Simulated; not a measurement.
# CdIn2Br2, r2SCAN: a self-consistent calculation at fixed positions

Program: an electronic-structure code (development build), plane waves with its own PAW datasets. The cell is a known structure type with other elements put in, at an estimated volume. It was generated, and needn't be a real material.

## Input

Lengths are in Å, energies in eV and positions fractional. Keys for the starting density, mixing and convergence are left out.

```yaml
crystal:
  lattice:
    - [4.738121, 4.738121, 0.0]
    - [4.738121, -4.738121, 0.0]
    - [0.0, 0.0, -4.577413]
  atoms:
    - { symbol: Cd, position: [0.0, 0.0, 0.0] }
    - { symbol: In, position: [0.25, 0.75, 0.0] }
    - { symbol: In, position: [0.75, 0.25, 0.0] }
    - { symbol: Br, position: [0.233, 0.233, 0.5] }
    - { symbol: Br, position: [0.767, 0.767, 0.5] }
kpoints:
  mp_grid: { grid: [3, 3, 4], shift: [0.5, 0.5, 0.5] }
magnetization:
  spin_polarized: false
scf:
  occupations: { method: gaussian, width: 0.0364 }
  lower_state_search: "off"
hamiltonian:
  pseudopotentials: { kind: paw }
  xc: r2scan
basis:
  ecutwfc: 500
```

## Result

- Free energy: -25076.4721 eV per cell, -5015.2944 eV per atom (its zero depends on the PAW datasets)
- Energy extrapolated to zero smearing: -25076.4721 eV per cell
- Valence electrons: 60
- k-points at the start of the run: 8
- Spin: not polarised

Electrons near each atom are the smooth valence density's integral over a sphere (radii in Å: Cd 1.40, In 1.40, Br 1.40). The spheres may overlap, only waves up to 11 Å⁻¹ are summed, and the values aren't ionic charges.

| Atom | Electrons |
|---|---|
| Cd 1 | 19.04 |
| In 2 | 11.36 |
| In 3 | 11.36 |
| Br 4 | 6.01 |
| Br 5 | 6.01 |

Long-wave Fourier components of the smooth valence density, as its integral over the cell times exp(-iG·r), in electrons:

| h k l | d, Å | Re | Im |
|---|---|---|---|
| 0 1 0 | 6.701 | 19.4 | 0.00 |
| 1 0 0 | 6.701 | 19.4 | 0.00 |
| 1 1 0 | 4.738 | 26.9 | 0.00 |
| 1 -1 0 | 4.738 | 7.12 | 0.00 |
| 0 0 1 | 4.577 | 26.5 | 0.00 |
| 0 1 1 | 3.780 | 14.5 | 0.00 |
| 0 1 -1 | 3.780 | 14.5 | 0.00 |
| 1 0 1 | 3.780 | 14.5 | 0.00 |
| 1 0 -1 | 3.780 | 14.5 | 0.00 |
| 0 2 0 | 3.350 | -8.66 | 0.00 |
| 2 0 0 | 3.350 | -8.66 | 0.00 |
| 1 1 1 | 3.292 | 37.3 | 0.00 |
| 1 1 -1 | 3.292 | 37.3 | 0.00 |
| 1 -1 1 | 3.292 | -8.58 | 0.00 |

This state isn't known to be the ground state.
